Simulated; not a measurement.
# Ru2SrO6Ag3, r2SCAN: a self-consistent calculation at fixed positions

Program: an electronic-structure code (development build), plane waves with its own PAW datasets. The cell is a known structure type with other elements put in, then strained and with its atoms displaced. It was generated, and needn't be a real material.

## Input

Lengths are in Å, energies in eV and positions fractional. Keys for the starting density, mixing and convergence are left out.

```yaml
crystal:
  lattice:
    - [2.76671, 4.776823, -0.000759]
    - [2.760569, -4.773272, 0.001643]
    - [1.868771, 0.002872, -6.623988]
  atoms:
    - { symbol: Ru, position: [0.338438, 0.675746, 0.999748] }
    - { symbol: Ru, position: [0.667328, 0.333495, 0.991662] }
    - { symbol: Sr, position: [0.002799, 0.002505, 0.000228] }
    - { symbol: O, position: [0.386236, 0.39077, 0.845734] }
    - { symbol: O, position: [0.610276, 0.613178, 0.154063] }
    - { symbol: O, position: [0.724193, 0.082701, 0.820469] }
    - { symbol: O, position: [0.920082, 0.276385, 0.168569] }
    - { symbol: O, position: [0.267793, 0.915171, 0.158429] }
    - { symbol: O, position: [0.069418, 0.716568, 0.834142] }
    - { symbol: Ag, position: [0.806435, 0.169713, 0.505831] }
    - { symbol: Ag, position: [0.178389, 0.834217, 0.504981] }
    - { symbol: Ag, position: [0.512394, 0.515752, 0.501549] }
kpoints:
  mp_grid: { grid: [4, 4, 3], shift: [0.5, 0.5, 0.5] }
magnetization:
  spin_polarized: false
scf:
  occupations: { method: fermi_dirac }
  lower_state_search: "off"
hamiltonian:
  pseudopotentials: { kind: paw }
  xc: r2scan
basis:
  ecutwfc: 500
```

## Result

- Free energy: -41553.2602 eV per cell, -3462.7717 eV per atom (its zero depends on the PAW datasets)
- Energy extrapolated to zero smearing: -41553.1006 eV per cell
- Valence electrons: 135
- k-points at the start of the run: 24
- Spin: not polarised

Electrons near each atom are the smooth valence density's integral over a sphere (radii in Å: Ru 1.40, Sr 1.40, O 0.95, Ag 1.40). The spheres may overlap, only waves up to 11 Å⁻¹ are summed, and the values aren't ionic charges.

| Atom | Electrons |
|---|---|
| Ru 1 | 15.17 |
| Ru 2 | 15.10 |
| Sr 3 | 8.81 |
| O 4 | 5.68 |
| O 5 | 5.66 |
| O 6 | 5.66 |
| O 7 | 5.63 |
| O 8 | 5.68 |
| O 9 | 5.66 |
| Ag 10 | 17.98 |
| Ag 11 | 17.91 |
| Ag 12 | 17.87 |

Long-wave Fourier components of the smooth valence density, as its integral over the cell times exp(-iG·r), in electrons:

| h k l | d, Å | Re | Im |
|---|---|---|---|
| 0 0 1 | 6.624 | 2.46 | 2.40 |
| 1 -1 0 | 4.775 | -11.7 | -0.92 |
| 1 0 0 | 4.650 | -9.34 | 2.13 |
| 0 1 0 | 4.645 | -6.02 | 1.71 |
| 1 0 1 | 4.318 | -2.92 | -2.41 |
| 0 1 1 | 4.314 | -4.03 | -0.56 |
| 1 -1 1 | 3.874 | -2.36 | -0.83 |
| 1 -1 -1 | 3.873 | -3.25 | 1.16 |
| 1 0 -1 | 3.441 | -2.86 | -1.81 |
| 0 1 -1 | 3.440 | -7.05 | -0.69 |
| 0 0 2 | 3.312 | 53.1 | -1.59 |
| 1 0 2 | 3.063 | -7.94 | -0.44 |
| 0 1 2 | 3.061 | -2.73 | 0.07 |
| 1 1 1 | 2.739 | -30.2 | 0.88 |

This state isn't known to be the ground state.
